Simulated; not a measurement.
# Cd6Au6Sm6, RPBE: a self-consistent calculation at fixed positions

Program: an electronic-structure code (development build), plane waves with its own PAW datasets. The cell is a crystal's, with a point defect. It was generated, and needn't be a real material.

## Input

Lengths are in Å, energies in eV and positions fractional. Keys for the starting density, mixing and convergence are left out.

```yaml
crystal:
  lattice:
    - [3.921827, 6.834514, -0.037149]
    - [-3.981323, 6.846172, 4.152477]
    - [-0.052681, -0.014969, 8.279667]
  atoms:
    - { symbol: Cd, position: [0.779494, 0.30128, 0.111377] }
    - { symbol: Au, position: [0.741135, 0.223196, 0.633141] }
    - { symbol: Cd, position: [0.213483, 0.063661, 0.253462] }
    - { symbol: Cd, position: [0.308143, 0.010529, 0.78697] }
    - { symbol: Cd, position: [0.017151, 0.750797, 0.4004] }
    - { symbol: Cd, position: [0.953746, 0.799082, 0.878691] }
    - { symbol: Au, position: [0.006201, 0.930769, 0.016761] }
    - { symbol: Au, position: [0.015588, 0.030479, 0.485902] }
    - { symbol: Sm, position: [0.371327, 0.59075, 0.193601] }
    - { symbol: Sm, position: [0.417793, 0.569304, 0.72342] }
    - { symbol: Sm, position: [0.57617, 0.971139, 0.007721] }
    - { symbol: Sm, position: [0.602952, 0.982625, 0.502268] }
    - { symbol: Sm, position: [0.000648, 0.379702, 0.305608] }
    - { symbol: Sm, position: [0.046737, 0.384098, 0.824691] }
    - { symbol: Au, position: [0.692169, 0.630989, 0.406262] }
    - { symbol: Cd, position: [0.706685, 0.627982, 0.910317] }
    - { symbol: Au, position: [0.333458, 0.34841, 0.059457] }
    - { symbol: Au, position: [0.327438, 0.348738, 0.563475] }
kpoints:
  mp_grid: { grid: [3, 3, 3], shift: [0.5, 0.0, 0.0] }
magnetization:
  spin_polarized: false
scf:
  occupations: { method: fermi_dirac }
  lower_state_search: "off"
hamiltonian:
  pseudopotentials: { kind: paw }
  xc: rpbe
basis:
  ecutwfc: 420
```

## Result

- Free energy: -178062.8902 eV per cell, -9892.3828 eV per atom (its zero depends on the PAW datasets)
- Energy extrapolated to zero smearing: -178060.4121 eV per cell
- Valence electrons: 330
- k-points at the start of the run: 14
- Spin: not polarised

Electrons near each atom are the smooth valence density's integral over a sphere (radii in Å: Cd 1.40, Au 1.40, Sm 1.40). The spheres may overlap, only waves up to 11 Å⁻¹ are summed, and the values aren't ionic charges.

| Atom | Electrons |
|---|---|
| Cd 1 | 18.99 |
| Au 2 | 17.78 |
| Cd 3 | 18.97 |
| Cd 4 | 18.90 |
| Cd 5 | 18.76 |
| Cd 6 | 19.33 |
| Au 7 | 18.25 |
| Au 8 | 18.00 |
| Sm 9 | 13.71 |
| Sm 10 | 13.67 |
| Sm 11 | 13.76 |
| Sm 12 | 13.63 |
| Sm 13 | 13.83 |
| Sm 14 | 13.74 |
| Au 15 | 17.81 |
| Cd 16 | 19.09 |
| Au 17 | 17.94 |
| Au 18 | 17.91 |

Long-wave Fourier components of the smooth valence density, as its integral over the cell times exp(-iG·r), in electrons:

| h k l | d, Å | Re | Im |
|---|---|---|---|
| 0 1 1 | 7.112 | -8.85 | 13.8 |
| 0 0 1 | 7.055 | 10.1 | -0.76 |
| 1 1 0 | 6.844 | 4.42 | -1.52 |
| 0 1 0 | 6.841 | 8.73 | -6.55 |
| 1 0 0 | 6.812 | 24.6 | -1.40 |
| 1 0 -1 | 5.735 | 4.76 | 18.4 |
| 1 1 1 | 5.681 | -18.4 | -11.9 |
| 1 -1 -1 | 4.400 | 3.01 | -7.38 |
| 1 2 1 | 4.393 | -12.9 | 29.4 |
| 1 1 -1 | 4.390 | 8.05 | 2.79 |
| 1 0 1 | 4.349 | -6.91 | -14.6 |
| 0 1 2 | 4.140 | -51.2 | 15.2 |
| 0 2 1 | 4.010 | -2.52 | 35.9 |
| 0 1 -1 | 3.979 | 0.81 | 2.28 |

This state isn't known to be the ground state.
